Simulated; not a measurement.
# NbRh3, PBEsol: a self-consistent calculation at fixed positions

Program: an electronic-structure code (development build), plane waves with its own PAW datasets. The cell is strained, with displaced atoms. It was generated, and needn't be a real material.

## Input

Lengths are in Å, energies in eV and positions fractional. Keys for the starting density, mixing and convergence are left out.

```yaml
crystal:
  lattice:
    - [3.871997, -0.001728, 0.008487]
    - [-0.001728, 3.874704, 0.002568]
    - [0.008487, 0.002568, 3.854488]
  atoms:
    - { symbol: Nb, position: [0.966976, 0.009256, 0.041196], spin: 1, spin_axis: [0.8892, -0.3579, -0.28502] }
    - { symbol: Rh, position: [0.000234, 0.515064, 0.478665], spin: 1, spin_axis: [0.68571, 0.72612, -0.05047] }
    - { symbol: Rh, position: [0.516955, 0.032037, 0.494979], spin: 1, spin_axis: [0.33487, -0.89724, -0.2878] }
    - { symbol: Rh, position: [0.496119, 0.476921, 0.022366], spin: 1, spin_axis: [0.25327, -0.43949, 0.8618] }
kpoints:
  mp_grid: { grid: [5, 5, 5], shift: [0.5, 0.0, 0.0] }
magnetization:
  noncollinear: true
  spin_orbit: false
scf:
  occupations: { method: fermi_dirac }
hamiltonian:
  pseudopotentials: { kind: paw }
  xc: pbesol
basis:
  ecutwfc: 420
```

## Result

- Free energy: -23513.3767 eV per cell, -5878.3442 eV per atom (its zero depends on the PAW datasets)
- Energy extrapolated to zero smearing: -23513.3374 eV per cell
- Valence electrons: 64
- k-points at the start of the run: 125
- Spin: spinor wavefunctions, with every site's spin moment under 0.01 μB

Electrons near each atom are the smooth valence density's integral over a sphere (radii in Å: Nb 1.40, Rh 1.40). The spheres may overlap, only waves up to 11 Å⁻¹ are summed, and the values aren't ionic charges.

| Atom | Electrons |
|---|---|
| Nb 1 | 11.61 |
| Rh 2 | 16.56 |
| Rh 3 | 16.59 |
| Rh 4 | 16.57 |

Long-wave Fourier components of the smooth valence density, as its integral over the cell times exp(-iG·r), in electrons:

| h k l | d, Å | Re | Im |
|---|---|---|---|
| 0 1 0 | 3.875 | -4.27 | -3.69 |
| 1 0 0 | 3.872 | -4.30 | 2.82 |
| 0 0 1 | 3.854 | -4.47 | -6.11 |
| 1 -1 0 | 2.740 | -3.99 | -1.41 |
| 1 0 1 | 2.738 | -3.67 | -1.24 |
| 1 1 0 | 2.738 | -3.49 | 6.51 |
| 0 1 1 | 2.735 | -3.96 | 0.06 |
| 0 1 -1 | 2.731 | -3.49 | -1.52 |
| 1 0 -1 | 2.726 | -4.30 | 1.12 |
| 1 1 1 | 2.236 | 27.5 | -2.09 |
| 1 -1 1 | 2.236 | 27.2 | 0.75 |
| 1 -1 -1 | 2.231 | 27.1 | 2.55 |
| 1 1 -1 | 2.228 | 26.2 | -0.22 |
| 0 2 0 | 1.937 | 21.4 | -2.25 |

This state isn't known to be the ground state.
